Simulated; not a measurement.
# Nd3GaN, PBE: a self-consistent calculation at fixed positions

Program: an electronic-structure code (development build), plane waves with its own PAW datasets. The cell is strained, with displaced atoms. It was generated, and needn't be a real material.

## Input

Lengths are in Å, energies in eV and positions fractional. Keys for the starting density, mixing and convergence are left out.

```yaml
crystal:
  lattice:
    - [5.185075, -0.033461, 0.005314]
    - [-0.033461, 5.016918, -0.04832]
    - [0.005314, -0.04832, 5.053934]
  atoms:
    - { symbol: Nd, position: [0.002923, 0.534268, 0.489256], spin: 3.0 }
    - { symbol: Nd, position: [0.496554, 0.021057, 0.52137], spin: 3.0 }
    - { symbol: Nd, position: [0.499638, 0.498589, 0.995151], spin: 3.0 }
    - { symbol: Ga, position: [0.487661, 0.513794, 0.483829] }
    - { symbol: "N", position: [0.993039, 0.007753, 0.01399] }
kpoints:
  mp_grid: { grid: [4, 4, 4], shift: [0.5, 0.0, 0.0] }
magnetization:
  spin_polarized: true
scf:
  occupations: { method: fermi_dirac }
hamiltonian:
  pseudopotentials: { kind: paw }
  xc: pbe
basis:
  ecutwfc: 420
```

## Result

- Free energy: -26154.1036 eV per cell, -5230.8207 eV per atom (its zero depends on the PAW datasets)
- Energy extrapolated to zero smearing: -26153.9020 eV per cell
- Valence electrons: 60
- k-points at the start of the run: 32
- Spin: collinear
- Total spin moment of the cell: about 10.9 μB

Electrons near each atom are the smooth valence density's integral over a sphere (radii in Å: Nd 1.40, Ga 1.40, N 1.02). The spheres may overlap, only waves up to 11 Å⁻¹ are summed, and the values aren't ionic charges. The spin moments are the program's own, from other spheres that don't overlap.

| Atom | Electrons | Spin moment, μB |
|---|---|---|
| Nd 1 | 11.74 | 3.27 |
| Nd 2 | 11.81 | 3.23 |
| Nd 3 | 11.80 | 3.22 |
| Ga 4 | 13.15 | 0.03 |
| N 5 | 4.25 | -0.43 |

Long-wave Fourier components of the smooth valence density, as its integral over the cell times exp(-iG·r), in electrons:

| h k l | d, Å | Re | Im |
|---|---|---|---|
| 1 0 0 | 5.185 | -17.4 | -1.15 |
| 0 0 1 | 5.053 | -17.1 | -0.56 |
| 0 1 0 | 5.016 | -17.0 | 1.51 |
| 1 -1 0 | 3.629 | 6.22 | -0.84 |
| 1 0 1 | 3.622 | 5.92 | 0.07 |
| 1 0 -1 | 3.615 | 6.03 | 2.45 |
| 0 1 -1 | 3.595 | 5.64 | -3.82 |
| 1 1 0 | 3.582 | 6.40 | 2.72 |
| 0 1 1 | 3.526 | 6.32 | 0.22 |
| 1 -1 1 | 2.969 | 13.9 | -0.38 |
| 1 1 -1 | 2.939 | 13.4 | -0.62 |
| 1 -1 -1 | 2.926 | 13.2 | 2.45 |
| 1 1 1 | 2.905 | 13.1 | -3.48 |
| 2 0 0 | 2.592 | 27.2 | 1.63 |

This state isn't known to be the ground state. An open f shell has many self-consistent states, and a run often ends in a higher one.
